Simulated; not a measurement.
# Ga4Si2Mn6Dy6, PBE: a self-consistent calculation at fixed positions

Program: an electronic-structure code (development build), plane waves with its own PAW datasets. The cell is disordered. It was generated, and needn't be a real material.

## Input

Lengths are in Å, energies in eV and positions fractional. Keys for the starting density, mixing and convergence are left out.

```yaml
crystal:
  lattice:
    - [7.789119, 1.042512, -0.317819]
    - [0.002377, 7.305462, -0.679512]
    - [1.045673, -0.599806, 7.126388]
  atoms:
    - { symbol: Ga, position: [0.238763, 0.57155, 0.682672] }
    - { symbol: Ga, position: [0.595254, 0.384782, 0.447379] }
    - { symbol: Ga, position: [0.483308, 0.221607, 0.081081] }
    - { symbol: Ga, position: [0.286406, 0.861132, 0.367617] }
    - { symbol: Si, position: [0.655987, 0.153105, 0.777844] }
    - { symbol: Si, position: [0.488598, 0.845086, 0.09242] }
    - { symbol: Mn, position: [0.316701, 0.500986, 0.324047] }
    - { symbol: Mn, position: [0.028944, 0.125773, 0.519563] }
    - { symbol: Mn, position: [0.387594, 0.532155, 0.973811] }
    - { symbol: Mn, position: [0.010222, 0.906231, 0.766591] }
    - { symbol: Mn, position: [0.347157, 0.200262, 0.488982] }
    - { symbol: Mn, position: [0.666199, 0.603235, 0.226747] }
    - { symbol: Dy, position: [0.450129, 0.866618, 0.711218] }
    - { symbol: Dy, position: [0.950682, 0.604664, 0.466551] }
    - { symbol: Dy, position: [0.163334, 0.23914, 0.89847] }
    - { symbol: Dy, position: [0.742752, 0.007002, 0.307384] }
    - { symbol: Dy, position: [0.0263, 0.681504, 0.05164] }
    - { symbol: Dy, position: [0.729352, 0.51981, 0.811519] }
kpoints:
  mp_grid: { grid: [3, 3, 3], shift: [0.0, 0.0, 0.5] }
magnetization:
  spin_polarized: false
scf:
  occupations: { method: fermi_dirac }
  lower_state_search: "off"
hamiltonian:
  pseudopotentials: { kind: paw }
  xc: pbe
basis:
  ecutwfc: 420
```

## Result

- Free energy: -103399.2501 eV per cell, -5744.4028 eV per atom (its zero depends on the PAW datasets)
- Energy extrapolated to zero smearing: -103396.8022 eV per cell
- Valence electrons: 270
- k-points at the start of the run: 14
- Spin: not polarised

Electrons near each atom are the smooth valence density's integral over a sphere (radii in Å: Ga 1.40, Si 1.40, Mn 1.40, Dy 1.40). The spheres may overlap, only waves up to 11 Å⁻¹ are summed, and the values aren't ionic charges.

| Atom | Electrons |
|---|---|
| Ga 1 | 12.16 |
| Ga 2 | 12.12 |
| Ga 3 | 12.12 |
| Ga 4 | 12.10 |
| Si 5 | 3.10 |
| Si 6 | 3.32 |
| Mn 7 | 14.48 |
| Mn 8 | 14.15 |
| Mn 9 | 14.47 |
| Mn 10 | 14.16 |
| Mn 11 | 14.27 |
| Mn 12 | 14.30 |
| Dy 13 | 17.95 |
| Dy 14 | 17.95 |
| Dy 15 | 17.92 |
| Dy 16 | 17.92 |
| Dy 17 | 18.00 |
| Dy 18 | 18.01 |

Long-wave Fourier components of the smooth valence density, as its integral over the cell times exp(-iG·r), in electrons:

| h k l | d, Å | Re | Im |
|---|---|---|---|
| 1 0 0 | 7.737 | -8.55 | -23.0 |
| 0 1 0 | 7.138 | -27.8 | 14.9 |
| 0 0 1 | 7.067 | -17.4 | 2.96 |
| 1 1 0 | 5.706 | -0.56 | 16.1 |
| 0 1 -1 | 5.577 | -18.1 | 1.28 |
| 1 0 1 | 5.558 | 13.6 | 15.3 |
| 1 0 -1 | 4.934 | -21.5 | -16.2 |
| 1 -1 0 | 4.882 | 20.6 | -19.8 |
| 0 1 1 | 4.606 | -17.0 | 11.1 |
| 1 1 -1 | 4.584 | -37.3 | 8.16 |
| 1 -1 1 | 4.466 | 11.1 | 1.36 |
| 1 1 1 | 4.308 | 29.7 | 8.46 |
| 2 0 0 | 3.868 | 4.28 | 3.94 |
| 1 -1 -1 | 3.680 | 10.8 | -0.74 |

This state isn't known to be the ground state.
